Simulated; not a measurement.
# Sn2N4S4C4, r2SCAN: a self-consistent calculation at fixed positions

Program: an electronic-structure code (development build), plane waves with its own PAW datasets. The cell is strained, with displaced atoms. It was generated, and needn't be a real material.

## Input

Lengths are in Å, energies in eV and positions fractional. Keys for the starting density, mixing and convergence are left out.

```yaml
crystal:
  lattice:
    - [5.636304, 0.02607, -0.022872]
    - [-0.26195, 4.890269, -0.047904]
    - [1.843848, 1.239574, 9.988753]
  atoms:
    - { symbol: Sn, position: [0.17881, 0.154505, 0.261645] }
    - { symbol: Sn, position: [0.806394, 0.808479, 0.747522] }
    - { symbol: "N", position: [0.776858, 0.074513, 0.904489] }
    - { symbol: "N", position: [0.234785, 0.925331, 0.101272] }
    - { symbol: "N", position: [0.420035, 0.889859, 0.35103] }
    - { symbol: "N", position: [0.594306, 0.145876, 0.64056] }
    - { symbol: S, position: [0.86149, 0.732239, 0.406614] }
    - { symbol: S, position: [0.137715, 0.239179, 0.589854] }
    - { symbol: C, position: [0.615038, 0.812941, 0.379754] }
    - { symbol: C, position: [0.386496, 0.18537, 0.628043] }
    - { symbol: C, position: [0.741218, 0.199403, 0.994353] }
    - { symbol: C, position: [0.251862, 0.786999, 0.00212] }
    - { symbol: S, position: [0.735017, 0.368249, 0.121263] }
    - { symbol: S, position: [0.298711, 0.621177, 0.867283] }
kpoints:
  mp_grid: { grid: [3, 4, 2], shift: [0.0, 0.5, 0.0] }
magnetization:
  spin_polarized: false
scf:
  occupations: { method: fermi_dirac }
  lower_state_search: "off"
hamiltonian:
  pseudopotentials: { kind: paw }
  xc: r2scan
basis:
  ecutwfc: 500
```

## Result

- Free energy: -18243.1855 eV per cell, -1303.0847 eV per atom (its zero depends on the PAW datasets)
- Energy extrapolated to zero smearing: -18243.1855 eV per cell
- Valence electrons: 88
- k-points at the start of the run: 12
- Spin: not polarised

Electrons near each atom are the smooth valence density's integral over a sphere (radii in Å: Sn 1.40, N 1.02, S 1.32, C 1.06). The spheres may overlap, only waves up to 11 Å⁻¹ are summed, and the values aren't ionic charges.

| Atom | Electrons |
|---|---|
| Sn 1 | 12.17 |
| Sn 2 | 12.01 |
| N 3 | 5.46 |
| N 4 | 5.20 |
| N 5 | 5.21 |
| N 6 | 5.23 |
| S 7 | 5.87 |
| S 8 | 5.82 |
| C 9 | 4.73 |
| C 10 | 4.80 |
| C 11 | 4.97 |
| C 12 | 4.42 |
| S 13 | 5.69 |
| S 14 | 5.57 |

Long-wave Fourier components of the smooth valence density, as its integral over the cell times exp(-iG·r), in electrons:

| h k l | d, Å | Re | Im |
|---|---|---|---|
| 0 0 1 | 10.008 | 1.39 | 0.09 |
| 1 0 0 | 5.535 | 1.48 | 0.98 |
| 1 0 1 | 5.269 | -14.1 | -0.65 |
| 0 0 2 | 5.004 | -11.4 | 1.17 |
| 0 1 0 | 4.861 | 21.5 | 0.22 |
| 0 1 1 | 4.579 | -9.13 | -1.95 |
| 1 0 -1 | 4.507 | 18.2 | 1.85 |
| 0 1 -1 | 4.191 | 5.12 | 3.23 |
| 1 0 2 | 4.104 | -7.59 | 0.51 |
| 1 -1 0 | 3.782 | 6.52 | -1.50 |
| 0 1 2 | 3.700 | -22.5 | -1.07 |
| 1 -1 1 | 3.583 | -18.0 | 2.27 |
| 1 1 1 | 3.562 | -3.99 | -0.24 |
| 1 1 0 | 3.535 | -8.28 | -2.36 |

This state isn't known to be the ground state.
